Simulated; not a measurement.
# O6MoBa2La, PBE: a self-consistent calculation at fixed positions

Program: an electronic-structure code (development build), plane waves with its own PAW datasets. The cell is a known structure type with other elements put in, then strained and with its atoms displaced. It was generated, and needn't be a real material.

## Input

Lengths are in Å, energies in eV and positions fractional. Keys for the starting density, mixing and convergence are left out.

```yaml
crystal:
  lattice:
    - [0.002853, 4.293762, 4.28763]
    - [4.292871, -0.000482, 4.290965]
    - [4.295416, 4.299642, -0.003027]
  atoms:
    - { symbol: O, position: [0.706521, 0.287227, 0.300762] }
    - { symbol: O, position: [0.298272, 0.729441, 0.270336] }
    - { symbol: O, position: [0.282365, 0.714786, 0.746038] }
    - { symbol: O, position: [0.705542, 0.28468, 0.711949] }
    - { symbol: O, position: [0.284946, 0.287709, 0.72793] }
    - { symbol: O, position: [0.70429, 0.727905, 0.274617] }
    - { symbol: Mo, position: [0.477719, 0.49407, 0.525159] }
    - { symbol: Ba, position: [0.24493, 0.245331, 0.268253] }
    - { symbol: Ba, position: [0.749923, 0.766815, 0.764278] }
    - { symbol: La, position: [0.999502, 0.01456, 0.01081] }
kpoints:
  mp_grid: { grid: [4, 4, 4], shift: [0.0, 0.0, 0.5] }
magnetization:
  spin_polarized: false
scf:
  occupations: { method: fermi_dirac }
  lower_state_search: "off"
hamiltonian:
  pseudopotentials: { kind: paw }
  xc: pbe
basis:
  ecutwfc: 420
```

## Result

- Free energy: -26519.9007 eV per cell, -2651.9901 eV per atom (its zero depends on the PAW datasets)
- Energy extrapolated to zero smearing: -26519.8470 eV per cell
- Valence electrons: 81
- k-points at the start of the run: 32
- Spin: not polarised

Electrons near each atom are the smooth valence density's integral over a sphere (radii in Å: O 0.95, Mo 1.40, Ba 1.40, La 1.40). The spheres may overlap, only waves up to 11 Å⁻¹ are summed, and the values aren't ionic charges.

| Atom | Electrons |
|---|---|
| O 1 | 5.76 |
| O 2 | 5.74 |
| O 3 | 5.72 |
| O 4 | 5.79 |
| O 5 | 5.89 |
| O 6 | 5.68 |
| Mo 7 | 14.80 |
| Ba 8 | 7.34 |
| Ba 9 | 7.35 |
| La 10 | 8.35 |

Long-wave Fourier components of the smooth valence density, as its integral over the cell times exp(-iG·r), in electrons:

| h k l | d, Å | Re | Im |
|---|---|---|---|
| 0 0 1 | 4.962 | -8.98 | 1.27 |
| 0 1 0 | 4.958 | -9.06 | -0.76 |
| 1 1 1 | 4.957 | -12.7 | -0.84 |
| 1 0 0 | 4.953 | -11.7 | -1.52 |
| 1 0 1 | 4.297 | 17.0 | -0.96 |
| 0 1 1 | 4.293 | 16.7 | 0.38 |
| 1 1 0 | 4.291 | 16.7 | 1.28 |
| 1 1 2 | 3.039 | 11.0 | -2.01 |
| 0 1 -1 | 3.038 | 10.5 | 4.34 |
| 1 -1 0 | 3.035 | 11.4 | 1.71 |
| 1 2 1 | 3.035 | 11.0 | -0.48 |
| 1 0 -1 | 3.035 | 10.7 | 0.86 |
| 2 1 1 | 3.034 | 12.2 | -0.93 |
| 1 0 2 | 2.592 | 0.61 | 1.43 |

This state isn't known to be the ground state.
